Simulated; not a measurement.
# Mn2NaF6W, BLYP with spin-orbit coupling: a self-consistent calculation at fixed positions

Program: an electronic-structure code (development build), plane waves with its own PAW datasets. The cell is a known structure type with other elements put in, then strained and with its atoms displaced. It was generated, and needn't be a real material.

## Input

Lengths are in Å, energies in eV and positions fractional. Keys for the starting density, mixing and convergence are left out.

```yaml
crystal:
  lattice:
    - [0.091985, 3.898617, 3.971387]
    - [3.88265, 0.076611, 3.986761]
    - [3.876561, 3.907902, 0.0827]
  atoms:
    - { symbol: Mn, position: [0.218301, 0.275859, 0.257679] }
    - { symbol: Mn, position: [0.714763, 0.765474, 0.73311] }
    - { symbol: Na, position: [0.502097, 0.474063, 0.530304] }
    - { symbol: F, position: [0.804583, 0.244213, 0.251356] }
    - { symbol: F, position: [0.2518, 0.768049, 0.203926] }
    - { symbol: F, position: [0.185986, 0.775553, 0.787791] }
    - { symbol: F, position: [0.762187, 0.247673, 0.734748] }
    - { symbol: F, position: [0.233886, 0.273186, 0.761315] }
    - { symbol: F, position: [0.723996, 0.774126, 0.257731] }
    - { symbol: W, position: [0.970014, 0.028307, 0.991401] }
kpoints:
  mp_grid: { grid: [4, 4, 4], shift: [0.5, 0.5, 0.5] }
magnetization:
  noncollinear: true
  spin_orbit: true
scf:
  occupations: { method: fermi_dirac }
hamiltonian:
  pseudopotentials: { kind: paw_fr }
  xc: blyp
basis:
  ecutwfc: 420
```

## Result

- Free energy: -24590.7321 eV per cell, -2459.0732 eV per atom (its zero depends on the PAW datasets)
- Energy extrapolated to zero smearing: -24590.3173 eV per cell
- Valence electrons: 95
- k-points at the start of the run: 32
- Spin: spinor wavefunctions, with every site's spin moment under 0.01 μB

Electrons near each atom are the smooth valence density's integral over a sphere (radii in Å: Mn 1.40, Na 1.40, F 0.96, W 1.40). The spheres may overlap, only waves up to 11 Å⁻¹ are summed, and the values aren't ionic charges.

| Atom | Electrons |
|---|---|
| Mn 1 | 13.89 |
| Mn 2 | 13.88 |
| Na 3 | 9.75 |
| F 4 | 6.82 |
| F 5 | 6.78 |
| F 6 | 6.89 |
| F 7 | 6.90 |
| F 8 | 6.78 |
| F 9 | 6.76 |
| W 10 | 13.95 |

Long-wave Fourier components of the smooth valence density, as its integral over the cell times exp(-iG·r), in electrons:

| h k l | d, Å | Re | Im |
|---|---|---|---|
| 1 1 1 | 4.575 | 3.83 | 1.67 |
| 0 1 0 | 4.455 | 3.49 | -3.10 |
| 0 0 1 | 4.448 | 3.24 | 1.94 |
| 1 0 0 | 4.431 | 6.34 | 1.99 |
| 1 1 0 | 3.936 | 4.30 | -2.02 |
| 1 0 1 | 3.864 | 4.89 | -6.79 |
| 0 1 1 | 3.832 | 5.07 | 2.37 |
| 2 1 1 | 2.781 | 19.8 | 5.26 |
| 1 2 1 | 2.781 | 22.9 | 4.72 |
| 1 1 2 | 2.751 | 22.7 | 0.49 |
| 0 1 -1 | 2.735 | 21.9 | 1.60 |
| 1 0 -1 | 2.712 | 22.8 | -0.23 |
| 1 -1 0 | 2.691 | 21.2 | 9.59 |
| 2 2 1 | 2.397 | -6.36 | -0.13 |

This state isn't known to be the ground state.
